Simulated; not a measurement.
# O6CoReSr2, PBE: a self-consistent calculation at fixed positions

Program: an electronic-structure code (development build), plane waves with its own PAW datasets. The cell matches entry 4031263 of the Crystallography Open Database, at 0.983 times its volume per atom.

## Input

Lengths are in Å, energies in eV and positions fractional. Keys for the starting density, mixing and convergence are left out.

```yaml
crystal:
  lattice:
    - [0.0, 5.532147, 0.0]
    - [5.532147, 0.0, 0.0]
    - [2.766073, 2.766073, -3.953678]
  atoms:
    - { symbol: O, position: [0.2282, 0.2897, 0.0] }
    - { symbol: O, position: [0.2897, 0.7718, 0.0] }
    - { symbol: O, position: [0.7718, 0.7103, 0.0] }
    - { symbol: O, position: [0.7103, 0.2282, 0.0] }
    - { symbol: Co, position: [0.0, 0.0, 0.0] }
    - { symbol: Re, position: [0.5, 0.5, 0.0] }
    - { symbol: Sr, position: [0.75, 0.25, 0.5] }
    - { symbol: Sr, position: [0.25, 0.75, 0.5] }
    - { symbol: O, position: [0.2575, 0.2575, 0.485] }
    - { symbol: O, position: [0.7425, 0.7425, 0.515] }
kpoints:
  mp_grid: { grid: [4, 4, 5], shift: [0.5, 0.5, 0.5] }
magnetization:
  spin_polarized: false
scf:
  occupations: { method: fermi_dirac }
  lower_state_search: "off"
hamiltonian:
  pseudopotentials: { kind: paw }
  xc: pbe
basis:
  ecutwfc: 420
```

## Result

- Free energy: -26492.4046 eV per cell, -2649.2405 eV per atom (its zero depends on the PAW datasets)
- Energy extrapolated to zero smearing: -26492.2899 eV per cell
- Valence electrons: 88
- k-points at the start of the run: 40
- Spin: not polarised

Electrons near each atom are the smooth valence density's integral over a sphere (radii in Å: O 0.95, Co 1.39, Re 1.40, Sr 1.40). The spheres may overlap, only waves up to 11 Å⁻¹ are summed, and the values aren't ionic charges.

| Atom | Electrons |
|---|---|
| O 1 | 5.75 |
| O 2 | 5.75 |
| O 3 | 5.75 |
| O 4 | 5.75 |
| Co 5 | 16.93 |
| Re 6 | 14.87 |
| Sr 7 | 8.06 |
| Sr 8 | 8.06 |
| O 9 | 5.74 |
| O 10 | 5.74 |

Long-wave Fourier components of the smooth valence density, as its integral over the cell times exp(-iG·r), in electrons:

| h k l | d, Å | Re | Im |
|---|---|---|---|
| 0 1 1 | 4.533 | 1.92 | 0.00 |
| 1 0 1 | 4.533 | 1.92 | 0.00 |
| 0 1 0 | 4.533 | 1.92 | 0.00 |
| 1 0 0 | 4.533 | 1.92 | 0.00 |
| 0 0 1 | 3.954 | 22.3 | 0.00 |
| 1 1 1 | 3.912 | 21.4 | 0.00 |
| 1 -1 0 | 3.912 | 21.4 | 0.00 |
| 1 1 2 | 2.781 | 18.7 | 0.00 |
| 1 1 0 | 2.781 | 18.7 | 0.00 |
| 1 -1 1 | 2.781 | 18.7 | 0.00 |
| 1 -1 -1 | 2.781 | 18.7 | 0.00 |
| 0 2 1 | 2.766 | 20.6 | 0.00 |
| 2 0 1 | 2.766 | 20.6 | 0.00 |
| 0 1 2 | 2.380 | 5.14 | 0.00 |

This state isn't known to be the ground state.
